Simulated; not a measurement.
# EuS2Rb, r2SCAN: a self-consistent calculation at fixed positions

Program: an electronic-structure code (development build), plane waves with its own PAW datasets. The cell is a known structure type with other elements put in, then strained and with its atoms displaced. It was generated, and needn't be a real material.

## Input

Lengths are in Å, energies in eV and positions fractional. Keys for the starting density, mixing and convergence are left out.

```yaml
crystal:
  lattice:
    - [1.982373, 3.540296, 0.073064]
    - [-2.111108, 3.614622, 0.004299]
    - [-1.941032, 1.312244, 7.705465]
  atoms:
    - { symbol: Eu, position: [0.529698, 0.99021, 0.495943] }
    - { symbol: S, position: [0.220859, 0.535723, 0.701924] }
    - { symbol: S, position: [0.764287, 0.506296, 0.312874] }
    - { symbol: Rb, position: [0.014329, 0.012606, 0.004072] }
kpoints:
  mp_grid: { grid: [5, 5, 3], shift: [0.0, 0.5, 0.5] }
magnetization:
  spin_polarized: false
scf:
  occupations: { method: fermi_dirac }
hamiltonian:
  pseudopotentials: { kind: paw }
  xc: r2scan
basis:
  ecutwfc: 500
```

## Result

- Free energy: -13870.5107 eV per cell, -3467.6277 eV per atom (its zero depends on the PAW datasets)
- Energy extrapolated to zero smearing: -13870.5079 eV per cell
- Valence electrons: 38
- k-points at the start of the run: 38
- Spin: not polarised

Electrons near each atom are the smooth valence density's integral over a sphere (radii in Å: Eu 1.40, S 1.32, Rb 1.40). The spheres may overlap, only waves up to 11 Å⁻¹ are summed, and the values aren't ionic charges.

| Atom | Electrons |
|---|---|
| Eu 1 | 14.66 |
| S 2 | 5.36 |
| S 3 | 5.42 |
| Rb 4 | 7.48 |

Long-wave Fourier components of the smooth valence density, as its integral over the cell times exp(-iG·r), in electrons:

| h k l | d, Å | Re | Im |
|---|---|---|---|
| 0 0 1 | 7.722 | -11.2 | -0.38 |
| 0 0 2 | 3.861 | 11.1 | 0.85 |
| 0 1 1 | 3.555 | -4.05 | -1.80 |
| 1 1 0 | 3.521 | -6.11 | 0.53 |
| 1 0 0 | 3.477 | -4.67 | 1.61 |
| 0 1 0 | 3.463 | 8.95 | 1.18 |
| 1 1 1 | 3.438 | 9.30 | -1.19 |
| 1 0 -1 | 3.310 | 8.70 | -3.08 |
| 1 0 1 | 3.047 | 18.7 | -2.04 |
| 0 1 2 | 3.037 | 18.2 | -0.50 |
| 1 1 -1 | 3.012 | 18.9 | -2.24 |
| 0 1 -1 | 2.872 | -3.13 | -0.75 |
| 1 1 2 | 2.862 | -2.03 | -0.77 |
| 1 0 -2 | 2.738 | -2.49 | 2.29 |

This state isn't known to be the ground state.
